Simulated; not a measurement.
# CoC3N, PBE: a self-consistent calculation at fixed positions

Program: an electronic-structure code (development build), plane waves with its own PAW datasets. The cell is a known structure type with other elements put in, then strained and with its atoms displaced. It was generated, and needn't be a real material.

## Input

Lengths are in Å, energies in eV and positions fractional. Keys for the starting density, mixing and convergence are left out.

```yaml
crystal:
  lattice:
    - [3.250282, -0.032003, 0.008025]
    - [-0.032003, 3.405239, -0.015331]
    - [0.008025, -0.015331, 3.414792]
  atoms:
    - { symbol: Co, position: [0.005968, 0.004959, 0.974006] }
    - { symbol: C, position: [0.935648, 0.469426, 0.530425] }
    - { symbol: C, position: [0.542829, 0.981668, 0.493122] }
    - { symbol: C, position: [0.494097, 0.516012, 0.966023] }
    - { symbol: "N", position: [0.508435, 0.510485, 0.48] }
kpoints:
  mp_grid: { grid: [6, 5, 5], shift: [0.5, 0.5, 0.5] }
magnetization:
  spin_polarized: false
scf:
  occupations: { method: fermi_dirac, width: 0.0319 }
  lower_state_search: "off"
hamiltonian:
  pseudopotentials: { kind: paw }
  xc: pbe
basis:
  ecutwfc: 420
```

## Result

- Free energy: -6248.0831 eV per cell, -1249.6166 eV per atom (its zero depends on the PAW datasets)
- Energy extrapolated to zero smearing: -6248.0779 eV per cell
- Valence electrons: 34
- k-points at the start of the run: 75
- Spin: not polarised

Electrons near each atom are the smooth valence density's integral over a sphere (radii in Å: Co 1.39, C 1.06, N 1.02). The spheres may overlap, only waves up to 11 Å⁻¹ are summed, and the values aren't ionic charges.

| Atom | Electrons |
|---|---|
| Co 1 | 16.75 |
| C 2 | 3.97 |
| C 3 | 3.70 |
| C 4 | 3.66 |
| N 5 | 5.43 |

Long-wave Fourier components of the smooth valence density, as its integral over the cell times exp(-iG·r), in electrons:

| h k l | d, Å | Re | Im |
|---|---|---|---|
| 0 0 1 | 3.415 | 7.16 | 2.65 |
| 0 1 0 | 3.405 | 7.36 | -0.15 |
| 1 0 0 | 3.250 | 7.13 | 1.14 |
| 0 1 -1 | 2.422 | 11.7 | -1.65 |
| 0 1 1 | 2.400 | 11.9 | 1.22 |
| 1 -1 0 | 2.374 | 12.0 | 0.52 |
| 1 0 1 | 2.360 | 11.8 | 0.58 |
| 1 0 -1 | 2.349 | 11.7 | -3.70 |
| 1 1 0 | 2.329 | 11.9 | -1.71 |
| 1 -1 1 | 1.958 | 10.4 | 1.25 |
| 1 -1 -1 | 1.940 | 10.2 | -1.44 |
| 1 1 -1 | 1.926 | 9.81 | -1.40 |
| 1 1 1 | 1.921 | 10.2 | 1.33 |
| 0 0 2 | 1.707 | 11.4 | 3.17 |

This state isn't known to be the ground state.
